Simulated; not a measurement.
# Rh4Tm2, r2SCAN: a self-consistent calculation at fixed positions

Program: an electronic-structure code (development build), plane waves with its own PAW datasets. The cell is disordered. It was generated, and needn't be a real material.

## Input

Lengths are in Å, energies in eV and positions fractional. Keys for the starting density, mixing and convergence are left out.

```yaml
crystal:
  lattice:
    - [4.847847, -0.560255, -0.200485]
    - [0.01069, 5.050139, -0.403763]
    - [0.995045, -0.200154, 4.689001]
  atoms:
    - { symbol: Rh, position: [0.732105, 0.374901, 0.045036] }
    - { symbol: Rh, position: [0.17859, 0.357401, 0.707943] }
    - { symbol: Rh, position: [0.596573, 0.137557, 0.466731] }
    - { symbol: Rh, position: [0.186362, 0.827468, 0.627748] }
    - { symbol: Tm, position: [0.132311, 0.092421, 0.180506] }
    - { symbol: Tm, position: [0.645526, 0.839292, 0.889568] }
kpoints:
  mp_grid: { grid: [4, 4, 4], shift: [0.5, 0.5, 0.0] }
magnetization:
  spin_polarized: false
scf:
  occupations: { method: fermi_dirac }
  lower_state_search: standard
hamiltonian:
  pseudopotentials: { kind: paw }
  xc: r2scan
basis:
  ecutwfc: 500
```

## Result

- Free energy: -51504.1985 eV per cell, -8584.0331 eV per atom (its zero depends on the PAW datasets)
- Energy extrapolated to zero smearing: -51503.8399 eV per cell
- Valence electrons: 114
- k-points at the start of the run: 32
- Spin: not polarised

Electrons near each atom are the smooth valence density's integral over a sphere (radii in Å: Rh 1.40, Tm 1.40). The spheres may overlap, only waves up to 11 Å⁻¹ are summed, and the values aren't ionic charges.

| Atom | Electrons |
|---|---|
| Rh 1 | 16.43 |
| Rh 2 | 16.44 |
| Rh 3 | 16.51 |
| Rh 4 | 16.50 |
| Tm 5 | 21.17 |
| Tm 6 | 21.14 |

Long-wave Fourier components of the smooth valence density, as its integral over the cell times exp(-iG·r), in electrons:

| h k l | d, Å | Re | Im |
|---|---|---|---|
| 0 1 0 | 5.010 | 23.7 | -13.7 |
| 1 0 0 | 4.793 | -0.31 | -2.59 |
| 0 0 1 | 4.702 | 9.28 | 11.6 |
| 1 0 1 | 3.662 | 4.02 | 14.6 |
| 1 -1 0 | 3.631 | 0.78 | 0.81 |
| 0 1 -1 | 3.619 | 16.1 | 12.7 |
| 1 1 0 | 3.316 | -5.75 | -12.2 |
| 0 1 1 | 3.265 | -24.2 | -6.27 |
| 1 -1 1 | 3.192 | -1.43 | 0.94 |
| 1 0 -1 | 3.117 | -1.92 | 25.0 |
| 1 1 1 | 2.766 | -20.0 | -38.6 |
| 1 1 -1 | 2.657 | 7.12 | -6.84 |
| 1 -1 -1 | 2.636 | 33.6 | 13.3 |
| 0 2 0 | 2.505 | -8.90 | 16.0 |

This state isn't known to be the ground state.
